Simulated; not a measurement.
# Li2SbMnO6, PBE: a self-consistent calculation at fixed positions

Program: an electronic-structure code (development build), plane waves with its own PAW datasets. The cell is a known structure type with other elements put in, at an estimated volume. It was generated, and needn't be a real material.

## Input

Lengths are in Å, energies in eV and positions fractional. Keys for the starting density, mixing and convergence are left out.

```yaml
crystal:
  lattice:
    - [0.0, 4.936675, 0.0]
    - [4.936675, 0.0, 0.0]
    - [2.468337, 2.468337, -3.590837]
  atoms:
    - { symbol: Li, position: [0.258, 0.758, 0.484] }
    - { symbol: Li, position: [0.758, 0.258, 0.484] }
    - { symbol: Sb, position: [0.001, 0.001, 0.998] }
    - { symbol: Mn, position: [0.496, 0.496, 0.008] }
    - { symbol: O, position: [0.767, 0.767, 0.466] }
    - { symbol: O, position: [0.232, 0.232, 0.536] }
    - { symbol: O, position: [0.263, 0.263, 0.956] }
    - { symbol: O, position: [0.263, 0.781, 0.956] }
    - { symbol: O, position: [0.781, 0.781, 0.956] }
    - { symbol: O, position: [0.781, 0.263, 0.956] }
kpoints:
  mp_grid: { grid: [5, 5, 5], shift: [0.0, 0.0, 0.0] }
magnetization:
  spin_polarized: false
scf:
  occupations: { method: fermi_dirac }
  lower_state_search: "off"
hamiltonian:
  pseudopotentials: { kind: paw }
  xc: pbe
basis:
  ecutwfc: 420
```

## Result

- Free energy: -14185.5925 eV per cell, -1418.5592 eV per atom (its zero depends on the PAW datasets)
- Energy extrapolated to zero smearing: -14185.4961 eV per cell
- Valence electrons: 72
- k-points at the start of the run: 18
- Spin: not polarised

Electrons near each atom are the smooth valence density's integral over a sphere (radii in Å: Li 1.40, Sb 1.40, Mn 1.40, O 0.95). The spheres may overlap, only waves up to 11 Å⁻¹ are summed, and the values aren't ionic charges.

| Atom | Electrons |
|---|---|
| Li 1 | 2.60 |
| Li 2 | 2.60 |
| Sb 3 | 18.30 |
| Mn 4 | 16.43 |
| O 5 | 5.98 |
| O 6 | 5.99 |
| O 7 | 6.00 |
| O 8 | 6.00 |
| O 9 | 6.00 |
| O 10 | 6.00 |

Long-wave Fourier components of the smooth valence density, as its integral over the cell times exp(-iG·r), in electrons:

| h k l | d, Å | Re | Im |
|---|---|---|---|
| 0 1 1 | 4.068 | 1.19 | 0.49 |
| 0 1 0 | 4.068 | 1.19 | -0.49 |
| 1 0 0 | 4.068 | 1.19 | -0.49 |
| 1 0 1 | 4.068 | 1.19 | 0.49 |
| 0 0 1 | 3.591 | 26.6 | 4.63 |
| 1 1 1 | 3.491 | 26.8 | 0.00 |
| 1 -1 0 | 3.491 | 26.8 | 0.00 |
| 1 1 2 | 2.503 | 12.1 | -0.04 |
| 1 -1 1 | 2.503 | 12.1 | -0.04 |
| 1 -1 -1 | 2.503 | 12.1 | 0.04 |
| 1 1 0 | 2.503 | 12.1 | 0.04 |
| 0 2 1 | 2.468 | 11.9 | 0.00 |
| 2 0 1 | 2.468 | 11.9 | 0.00 |
| 0 1 2 | 2.154 | -2.94 | 1.10 |

This state isn't known to be the ground state.
